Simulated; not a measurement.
# Se2Na2Cu2, B3LYP: a self-consistent calculation at fixed positions

Program: an electronic-structure code (development build), plane waves with its own PAW datasets. The cell matches entry 7221370 of the Crystallography Open Database, at 1.028 times its volume per atom.

## Input

Lengths are in Å, energies in eV and positions fractional. Keys for the starting density, mixing and convergence are left out.

```yaml
crystal:
  lattice:
    - [4.137541, 0.0, 0.0]
    - [0.0, 4.137541, 0.0]
    - [0.0, 0.0, 6.882447]
  atoms:
    - { symbol: Se, position: [0.25, 0.25, 0.723] }
    - { symbol: Se, position: [0.75, 0.75, 0.277] }
    - { symbol: Na, position: [0.25, 0.25, 0.151] }
    - { symbol: Na, position: [0.75, 0.75, 0.849] }
    - { symbol: Cu, position: [0.75, 0.25, 0.5], spin: 1.0 }
    - { symbol: Cu, position: [0.25, 0.75, 0.5], spin: 1.0 }
kpoints:
  mp_grid: { grid: [3, 3, 2], shift: [0, 0, 0] }
magnetization:
  spin_polarized: true
scf:
  occupations: { method: fermi_dirac }
hamiltonian:
  pseudopotentials: { kind: paw }
  xc: b3lyp
basis:
  ecutwfc: 420
```

## Result

The hybrid ran on the mesh above. Its free energy and density were then corrected to a 4×4×3 mesh, by adding the change that a BLYP run showed between the two meshes.

- Free energy: -27206.8103 eV per cell, -4534.4684 eV per atom (its zero depends on the PAW datasets)
- Valence electrons: 88
- k-points at the start of the run: 6
- Spin: collinear, with every site's spin moment under 0.01 μB

Electrons near each atom are the smooth valence density's integral over a sphere (radii in Å: Se 1.40, Na 1.40, Cu 1.40). The spheres may overlap, only waves up to 11 Å⁻¹ are summed, and the values aren't ionic charges.

| Atom | Electrons |
|---|---|
| Se 1 | 15.20 |
| Se 2 | 15.20 |
| Na 3 | 8.31 |
| Na 4 | 8.31 |
| Cu 5 | 18.48 |
| Cu 6 | 18.48 |

Long-wave Fourier components of the smooth valence density, as its integral over the cell times exp(-iG·r), in electrons:

| h k l | d, Å | Re | Im |
|---|---|---|---|
| 0 0 1 | 6.882 | -31.3 | 0.00 |
| 0 1 1 | 3.546 | 12.3 | 0.00 |
| 0 1 -1 | 3.546 | -12.3 | 0.00 |
| 1 0 1 | 3.546 | 12.3 | 0.00 |
| 1 0 -1 | 3.546 | -12.3 | 0.00 |
| 0 0 2 | 3.441 | 3.88 | 0.00 |
| 1 1 0 | 2.926 | -5.68 | 0.00 |
| 1 -1 0 | 2.926 | 5.68 | 0.00 |
| 1 1 1 | 2.692 | -31.9 | 0.00 |
| 1 1 -1 | 2.692 | -31.9 | 0.00 |
| 1 -1 1 | 2.692 | 31.9 | 0.00 |
| 1 -1 -1 | 2.692 | 31.9 | 0.00 |
| 0 1 2 | 2.646 | -18.5 | 0.00 |
| 0 1 -2 | 2.646 | 18.5 | 0.00 |

This state isn't known to be the ground state.
